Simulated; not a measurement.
# Be3RhSe2, a composed functional: a self-consistent calculation at fixed positions

Program: an electronic-structure code (development build), plane waves with its own PAW datasets. The cell is a known structure type with other elements put in, then strained and with its atoms displaced. It was generated, and needn't be a real material.

## Input

Lengths are in Å, energies in eV and positions fractional. Keys for the starting density, mixing and convergence are left out.

```yaml
crystal:
  lattice:
    - [5.24023, 0.010248, 0.016617]
    - [-2.61124, 4.617149, -0.048472]
    - [0.014203, -0.039639, 4.495137]
  atoms:
    - { symbol: Be, position: [0.497573, 0.991885, 0.995642] }
    - { symbol: Be, position: [0.006929, 0.497739, 0.997033] }
    - { symbol: Be, position: [0.487799, 0.492168, 0.000293] }
    - { symbol: Rh, position: [0.014239, 0.009503, 0.495598] }
    - { symbol: Se, position: [0.672798, 0.333218, 0.331242] }
    - { symbol: Se, position: [0.344918, 0.6745, 0.670401] }
kpoints:
  mp_grid: { grid: [4, 4, 4], shift: [0.5, 0.0, 0.5] }
magnetization:
  spin_polarized: false
scf:
  occupations: { method: fermi_dirac }
  lower_state_search: "off"
hamiltonian:
  pseudopotentials: { kind: paw }
  xc: { exchange: r2scan, correlation: pbesol }
basis:
  ecutwfc: 500
```

## Result

- Free energy: -17668.6956 eV per cell, -2944.7826 eV per atom (its zero depends on the PAW datasets)
- Energy extrapolated to zero smearing: -17668.6456 eV per cell
- Valence electrons: 55
- k-points at the start of the run: 32
- Spin: not polarised

Electrons near each atom are the smooth valence density's integral over a sphere (radii in Å: Be 1.31, Rh 1.40, Se 1.40). The spheres may overlap, only waves up to 11 Å⁻¹ are summed, and the values aren't ionic charges.

| Atom | Electrons |
|---|---|
| Be 1 | 1.94 |
| Be 2 | 1.86 |
| Be 3 | 1.86 |
| Rh 4 | 15.89 |
| Se 5 | 15.20 |
| Se 6 | 15.28 |

Long-wave Fourier components of the smooth valence density, as its integral over the cell times exp(-iG·r), in electrons:

| h k l | d, Å | Re | Im |
|---|---|---|---|
| 0 1 0 | 4.622 | 0.05 | -0.54 |
| 1 0 0 | 4.566 | -0.94 | -0.66 |
| 1 -1 0 | 4.551 | -0.68 | 0.16 |
| 0 0 1 | 4.495 | -23.3 | -0.28 |
| 0 1 -1 | 3.251 | 10.9 | 0.53 |
| 1 -1 1 | 3.221 | -23.7 | 0.51 |
| 1 0 -1 | 3.208 | -23.4 | 1.84 |
| 1 0 1 | 3.198 | 10.8 | -0.80 |
| 0 1 1 | 3.194 | -24.2 | 0.75 |
| 1 -1 -1 | 3.175 | 10.8 | 0.17 |
| 1 1 0 | 2.661 | 29.3 | -3.02 |
| 1 -2 0 | 2.651 | 29.4 | 0.16 |
| 2 -1 0 | 2.620 | 29.1 | -2.88 |
| 0 2 0 | 2.311 | -0.92 | -0.50 |

This state isn't known to be the ground state.
